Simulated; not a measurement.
# Pd2S6Be2, PBE: a self-consistent calculation at fixed positions

Program: an electronic-structure code (development build), plane waves with its own PAW datasets. The cell is a known structure type with other elements put in, at an estimated volume. It was generated, and needn't be a real material.

## Input

Lengths are in Å, energies in eV and positions fractional. Keys for the starting density, mixing and convergence are left out.

```yaml
crystal:
  lattice:
    - [3.2529, 0.0, 0.0]
    - [1.62645, -6.775051, 0.0]
    - [0.0, 0.0, -7.467166]
  atoms:
    - { symbol: Pd, position: [0.998, 0.004, 0.75] }
    - { symbol: Pd, position: [0.002, 0.996, 0.25] }
    - { symbol: S, position: [0.893, 0.214, 0.015] }
    - { symbol: S, position: [0.107, 0.786, 0.515] }
    - { symbol: S, position: [0.675, 0.65, 0.836] }
    - { symbol: S, position: [0.325, 0.35, 0.336] }
    - { symbol: Be, position: [0.2621, 0.4758, 0.012] }
    - { symbol: Be, position: [0.7379, 0.5242, 0.512] }
    - { symbol: S, position: [0.668, 0.664, 0.186] }
    - { symbol: S, position: [0.332, 0.336, 0.686] }
kpoints:
  mp_grid: { grid: [6, 3, 3], shift: [0.0, 0.0, 0.0] }
magnetization:
  spin_polarized: false
scf:
  occupations: { method: fermi_dirac, width: 0.0935 }
  lower_state_search: "off"
hamiltonian:
  pseudopotentials: { kind: paw }
  xc: pbe
basis:
  ecutwfc: 420
```

## Result

- Free energy: -19541.8412 eV per cell, -1954.1841 eV per atom (its zero depends on the PAW datasets)
- Energy extrapolated to zero smearing: -19541.7484 eV per cell
- Valence electrons: 76
- k-points at the start of the run: 20
- Spin: not polarised

Electrons near each atom are the smooth valence density's integral over a sphere (radii in Å: Pd 1.40, S 1.32, Be 1.31). The spheres may overlap, only waves up to 11 Å⁻¹ are summed, and the values aren't ionic charges.

| Atom | Electrons |
|---|---|
| Pd 1 | 17.15 |
| Pd 2 | 17.15 |
| S 3 | 5.36 |
| S 4 | 5.36 |
| S 5 | 5.13 |
| S 6 | 5.13 |
| Be 7 | 1.74 |
| Be 8 | 1.74 |
| S 9 | 5.12 |
| S 10 | 5.12 |

Long-wave Fourier components of the smooth valence density, as its integral over the cell times exp(-iG·r), in electrons:

| h k l | d, Å | Re | Im |
|---|---|---|---|
| 0 1 0 | 6.775 | 20.9 | 0.00 |
| 0 1 1 | 5.018 | 0.75 | -2.31 |
| 0 1 -1 | 5.018 | -0.75 | -2.31 |
| 0 0 2 | 3.734 | -26.4 | -0.42 |
| 0 2 0 | 3.388 | 16.2 | 0.00 |
| 0 1 2 | 3.270 | -20.8 | -0.99 |
| 0 1 -2 | 3.270 | -20.8 | 0.99 |
| 1 0 0 | 3.163 | 23.2 | 0.00 |
| 1 1 0 | 3.163 | 23.2 | 0.00 |
| 0 2 1 | 3.085 | 1.02 | -6.47 |
| 0 2 -1 | 3.085 | -1.02 | -6.47 |
| 1 0 1 | 2.913 | 0.11 | 6.02 |
| 1 0 -1 | 2.913 | -0.11 | 6.02 |
| 1 1 1 | 2.913 | -0.11 | -6.02 |

This state isn't known to be the ground state.
